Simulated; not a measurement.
# P4B4, r2SCAN: a self-consistent calculation at fixed positions

Program: an electronic-structure code (development build), plane waves with its own PAW datasets. The cell is strained, with displaced atoms. It was generated, and needn't be a real material.

## Input

Lengths are in Å, energies in eV and positions fractional. Keys for the starting density, mixing and convergence are left out.

```yaml
crystal:
  lattice:
    - [-4.825911, 2.475334, 2.416475]
    - [2.272905, -2.45328, 4.530794]
    - [2.287312, 2.30526, -0.081213]
  atoms:
    - { symbol: P, position: [0.131888, 0.198344, 0.533252] }
    - { symbol: P, position: [0.116012, 0.679001, 0.04091] }
    - { symbol: P, position: [0.626832, 0.93565, 0.817058] }
    - { symbol: P, position: [0.638216, 0.44818, 0.314178] }
    - { symbol: B, position: [0.993533, 0.994616, 0.014063] }
    - { symbol: B, position: [0.997648, 0.497622, 0.475513] }
    - { symbol: B, position: [0.485942, 0.746233, 0.247998] }
    - { symbol: B, position: [0.497906, 0.269238, 0.732881] }
kpoints:
  mp_grid: { grid: [3, 3, 6], shift: [0.5, 0.5, 0.5] }
magnetization:
  spin_polarized: false
scf:
  occupations: { method: fermi_dirac }
  lower_state_search: "off"
hamiltonian:
  pseudopotentials: { kind: paw }
  xc: r2scan
basis:
  ecutwfc: 500
```

## Result

- Free energy: -3665.5777 eV per cell, -458.1972 eV per atom (its zero depends on the PAW datasets)
- Energy extrapolated to zero smearing: -3665.5775 eV per cell
- Valence electrons: 32
- k-points at the start of the run: 27
- Spin: not polarised

Electrons near each atom are the smooth valence density's integral over a sphere (radii in Å: P 1.39, B 1.15). The spheres may overlap, only waves up to 11 Å⁻¹ are summed, and the values aren't ionic charges.

| Atom | Electrons |
|---|---|
| P 1 | 5.03 |
| P 2 | 5.06 |
| P 3 | 4.92 |
| P 4 | 5.07 |
| B 5 | 3.05 |
| B 6 | 3.23 |
| B 7 | 3.05 |
| B 8 | 3.02 |

Long-wave Fourier components of the smooth valence density, as its integral over the cell times exp(-iG·r), in electrons:

| h k l | d, Å | Re | Im |
|---|---|---|---|
| 1 0 0 | 5.569 | 0.27 | 0.17 |
| 0 1 0 | 5.508 | -0.84 | 0.15 |
| 1 -1 0 | 4.389 | 0.13 | 0.10 |
| 1 1 0 | 3.569 | -0.27 | -0.06 |
| 1 0 -1 | 3.135 | 0.21 | 0.69 |
| 0 0 1 | 3.095 | -0.14 | -0.49 |
| 0 1 -1 | 2.826 | 0.41 | 0.53 |
| 2 0 0 | 2.784 | 4.95 | -5.63 |
| 0 2 0 | 2.754 | 0.14 | 0.27 |
| 1 -1 -1 | 2.736 | -0.25 | 0.14 |
| 2 -1 0 | 2.718 | 0.02 | -0.09 |
| 1 1 -1 | 2.712 | 5.39 | 5.36 |
| 1 -2 0 | 2.697 | 4.70 | 5.75 |
| 0 1 1 | 2.587 | 4.13 | 4.88 |

This state isn't known to be the ground state.
